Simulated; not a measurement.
# Se8Sr4Ge2, r2SCAN: a self-consistent calculation at fixed positions

Program: an electronic-structure code (development build), plane waves with its own PAW datasets. The cell matches entry 1536638 of the Crystallography Open Database, at 0.995 times its volume per atom.

## Input

Lengths are in Å, energies in eV and positions fractional. Keys for the starting density, mixing and convergence are left out.

```yaml
crystal:
  lattice:
    - [-10.267265, 0.0, 0.0]
    - [0.0, -5.262922, 3.69947]
    - [0.0, 5.262922, 3.69947]
  atoms:
    - { symbol: Se, position: [0.4381, 0.1397, 0.5761] }
    - { symbol: Se, position: [0.5619, 0.5761, 0.1397] }
    - { symbol: Se, position: [0.0619, 0.1397, 0.5761] }
    - { symbol: Se, position: [0.9381, 0.5761, 0.1397] }
    - { symbol: Sr, position: [0.75, 0.3625, 0.7417] }
    - { symbol: Sr, position: [0.25, 0.7417, 0.3625] }
    - { symbol: Se, position: [0.75, 0.8363, 0.6957] }
    - { symbol: Se, position: [0.25, 0.6957, 0.8363] }
    - { symbol: Ge, position: [0.75, 0.7632, 0.3122] }
    - { symbol: Ge, position: [0.25, 0.3122, 0.7632] }
    - { symbol: Se, position: [0.75, 0.1121, 0.2645] }
    - { symbol: Se, position: [0.25, 0.2645, 0.1121] }
    - { symbol: Sr, position: [0.0, 0.0, 0.0] }
    - { symbol: Sr, position: [0.5, 0.0, 0.0] }
kpoints:
  mp_grid: { grid: [2, 3, 3], shift: [0.5, 0.0, 0.0] }
magnetization:
  spin_polarized: false
scf:
  occupations: { method: gaussian, width: 0.0286 }
  lower_state_search: "off"
hamiltonian:
  pseudopotentials: { kind: paw }
  xc: r2scan
basis:
  ecutwfc: 500
```

## Result

- Free energy: -66672.3952 eV per cell, -4762.3139 eV per atom (its zero depends on the PAW datasets)
- Energy extrapolated to zero smearing: -66672.3952 eV per cell
- Valence electrons: 196
- k-points at the start of the run: 4
- Spin: not polarised

Electrons near each atom are the smooth valence density's integral over a sphere (radii in Å: Se 1.40, Sr 1.40, Ge 1.40). The spheres may overlap, only waves up to 11 Å⁻¹ are summed, and the values aren't ionic charges.

| Atom | Electrons |
|---|---|
| Se 1 | 15.09 |
| Se 2 | 15.09 |
| Se 3 | 15.09 |
| Se 4 | 15.09 |
| Sr 5 | 7.99 |
| Sr 6 | 7.99 |
| Se 7 | 15.14 |
| Se 8 | 15.14 |
| Ge 9 | 13.17 |
| Ge 10 | 13.17 |
| Se 11 | 15.21 |
| Se 12 | 15.21 |
| Sr 13 | 8.00 |
| Sr 14 | 8.00 |

Long-wave Fourier components of the smooth valence density, as its integral over the cell times exp(-iG·r), in electrons:

| h k l | d, Å | Re | Im |
|---|---|---|---|
| 0 0 1 | 6.053 | 11.6 | -3.97 |
| 0 1 0 | 6.053 | 11.6 | -3.97 |
| 0 1 -1 | 5.263 | -36.5 | 0.00 |
| 1 0 1 | 5.214 | 27.0 | -8.83 |
| 1 0 -1 | 5.214 | -27.0 | -8.83 |
| 1 1 0 | 5.214 | -27.0 | 8.83 |
| 1 -1 0 | 5.214 | 27.0 | 8.83 |
| 2 0 0 | 5.134 | -39.7 | 0.00 |
| 1 1 -1 | 4.684 | 4.35 | 0.00 |
| 1 -1 1 | 4.684 | -4.35 | 0.00 |
| 2 0 1 | 3.915 | 4.05 | -9.71 |
| 2 0 -1 | 3.915 | 4.05 | 9.71 |
| 2 1 0 | 3.915 | 4.05 | -9.71 |
| 2 -1 0 | 3.915 | 4.05 | 9.71 |

This state isn't known to be the ground state.
